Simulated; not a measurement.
# F6CdPd, BLYP +U with spin-orbit coupling: a self-consistent calculation at fixed positions

Program: an electronic-structure code (development build), plane waves with its own PAW datasets. The cell is a known structure type with other elements put in, then strained and with its atoms displaced. It was generated, and needn't be a real material.

## Input

Lengths are in Å, energies in eV and positions fractional. Keys for the starting density, mixing and convergence are left out.

```yaml
crystal:
  lattice:
    - [5.112179, -0.035054, -0.063025]
    - [-2.586447, 4.317534, 0.060598]
    - [-2.626233, 1.482849, 4.778406]
  atoms:
    - { symbol: F, position: [0.25109, 0.10654, 0.793635] }
    - { symbol: F, position: [0.924136, 0.385907, 0.79328] }
    - { symbol: F, position: [0.629891, 0.768081, 0.790131] }
    - { symbol: F, position: [0.758256, 0.931021, 0.208593] }
    - { symbol: F, position: [0.09116, 0.6345, 0.225424] }
    - { symbol: F, position: [0.379246, 0.254943, 0.210418] }
    - { symbol: Cd, position: [0.509774, 0.499424, 0.494863] }
    - { symbol: Pd, position: [0.008694, 0.009022, 0.996647], spin: 1, spin_axis: [-0.46477, 0.26242, 0.84565] }
kpoints:
  mp_grid: { grid: [4, 5, 4], shift: [0.0, 0.0, 0.5] }
magnetization:
  noncollinear: true
  spin_orbit: true
scf:
  occupations: { method: gaussian, width: 0.0129 }
hamiltonian:
  pseudopotentials: { kind: paw_fr }
  xc: blyp
  hubbard:
    projectors: all-electron-ortho-atomic
    sites: [{ species: Pd, l: d, u: 2.98, j: 0.8 }]
basis:
  ecutwfc: 420
```

## Result

- Free energy: -20121.7606 eV per cell, -2515.2201 eV per atom (its zero depends on the PAW datasets)
- Energy extrapolated to zero smearing: -20121.7606 eV per cell
- Valence electrons: 80
- k-points at the start of the run: 80
- Spin: spinor wavefunctions, with every site's spin moment under 0.01 μB

Electrons near each atom are the smooth valence density's integral over a sphere (radii in Å: F 0.96, Cd 1.40, Pd 1.40). The spheres may overlap, only waves up to 11 Å⁻¹ are summed, and the values aren't ionic charges.

| Atom | Electrons |
|---|---|
| F 1 | 6.77 |
| F 2 | 6.76 |
| F 3 | 6.75 |
| F 4 | 6.71 |
| F 5 | 6.75 |
| F 6 | 6.77 |
| Cd 7 | 18.70 |
| Pd 8 | 18.83 |

Eigenvalues of the Hubbard occupation matrices (spin and orbital together):

- Pd 8 4d: 0.47 0.47 0.48 0.48 0.98 0.98 0.98 0.98 0.98 0.98

Long-wave Fourier components of the smooth valence density, as its integral over the cell times exp(-iG·r), in electrons:

| h k l | d, Å | Re | Im |
|---|---|---|---|
| 0 0 1 | 4.736 | 7.19 | -0.44 |
| 1 -1 -1 | 4.255 | 1.18 | 1.03 |
| 1 0 0 | 4.157 | 0.14 | -0.03 |
| 0 1 0 | 4.100 | 0.06 | -1.52 |
| 1 0 -1 | 3.745 | 30.6 | -2.21 |
| 1 -1 0 | 3.706 | 30.9 | -0.20 |
| 0 1 1 | 3.700 | 31.5 | -0.96 |
| 1 -1 -2 | 2.808 | 21.7 | -1.80 |
| 1 0 1 | 2.736 | 21.0 | -0.47 |
| 0 1 -1 | 2.721 | 21.5 | -1.52 |
| 2 -1 -1 | 2.555 | 6.82 | -3.29 |
| 1 -2 -1 | 2.515 | 8.45 | -2.69 |
| 1 1 0 | 2.486 | 6.81 | -0.03 |
| 1 0 -2 | 2.398 | -3.52 | 0.02 |

This state isn't known to be the ground state.
